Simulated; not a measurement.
# Ge2Co2U, a composed functional: a self-consistent calculation at fixed positions

Program: an electronic-structure code (development build), plane waves with its own PAW datasets. The cell is a known structure type with other elements put in, at an estimated volume. It was generated, and needn't be a real material.

## Input

Lengths are in Å, energies in eV and positions fractional. Keys for the starting density, mixing and convergence are left out.

```yaml
crystal:
  lattice:
    - [0.0, 3.968252, 0.0]
    - [3.968252, 0.0, 0.0]
    - [1.984126, 1.984126, -5.352017]
  atoms:
    - { symbol: Ge, position: [0.384, 0.384, 0.232] }
    - { symbol: Ge, position: [0.616, 0.616, 0.768] }
    - { symbol: Co, position: [0.75, 0.25, 0.5] }
    - { symbol: Co, position: [0.25, 0.75, 0.5] }
    - { symbol: U, position: [0.0, 0.0, 0.0] }
kpoints:
  mp_grid: { grid: [5, 5, 4], shift: [0.5, 0.5, 0.0] }
magnetization:
  spin_polarized: false
scf:
  occupations: { method: gaussian, width: 0.0211 }
  lower_state_search: standard
hamiltonian:
  pseudopotentials: { kind: paw }
  xc: { exchange: r2scan, correlation: pbe }
basis:
  ecutwfc: 500
```

## Result

- Free energy: -32963.3907 eV per cell, -6592.6781 eV per atom (its zero depends on the PAW datasets)
- Energy extrapolated to zero smearing: -32963.3890 eV per cell
- Valence electrons: 76
- k-points at the start of the run: 33
- Spin: not polarised

Electrons near each atom are the smooth valence density's integral over a sphere (radii in Å: Ge 1.40, Co 1.39, U 1.40). The spheres may overlap, only waves up to 11 Å⁻¹ are summed, and the values aren't ionic charges.

| Atom | Electrons |
|---|---|
| Ge 1 | 13.36 |
| Ge 2 | 13.36 |
| Co 3 | 16.71 |
| Co 4 | 16.71 |
| U 5 | 10.74 |

Long-wave Fourier components of the smooth valence density, as the integral over the cell of the density times exp(-iG·r), in electrons:

| h k l | d, Å | Re | Im |
|---|---|---|---|
| 0 0 1 | 5.352 | -17.9 | 0.00 |
| 0 1 0 | 3.721 | -8.82 | 0.00 |
| 0 1 1 | 3.721 | -8.82 | 0.00 |
| 1 0 0 | 3.721 | -8.82 | 0.00 |
| 1 0 1 | 3.721 | -8.82 | 0.00 |
| 1 1 1 | 2.806 | -1.05 | 0.00 |
| 1 -1 0 | 2.806 | -1.06 | 0.00 |
| 0 0 2 | 2.676 | 10.3 | 0.00 |
| 0 1 2 | 2.653 | 14.6 | 0.00 |
| 0 1 -1 | 2.653 | 14.6 | 0.00 |
| 1 0 2 | 2.653 | 14.6 | 0.00 |
| 1 0 -1 | 2.653 | 14.6 | 0.00 |
| 1 1 0 | 2.485 | 28.2 | 0.00 |
| 1 1 2 | 2.485 | 28.2 | 0.00 |

This state isn't known to be the ground state. Spin polarisation was switched off, and a magnetic state may lie much lower.
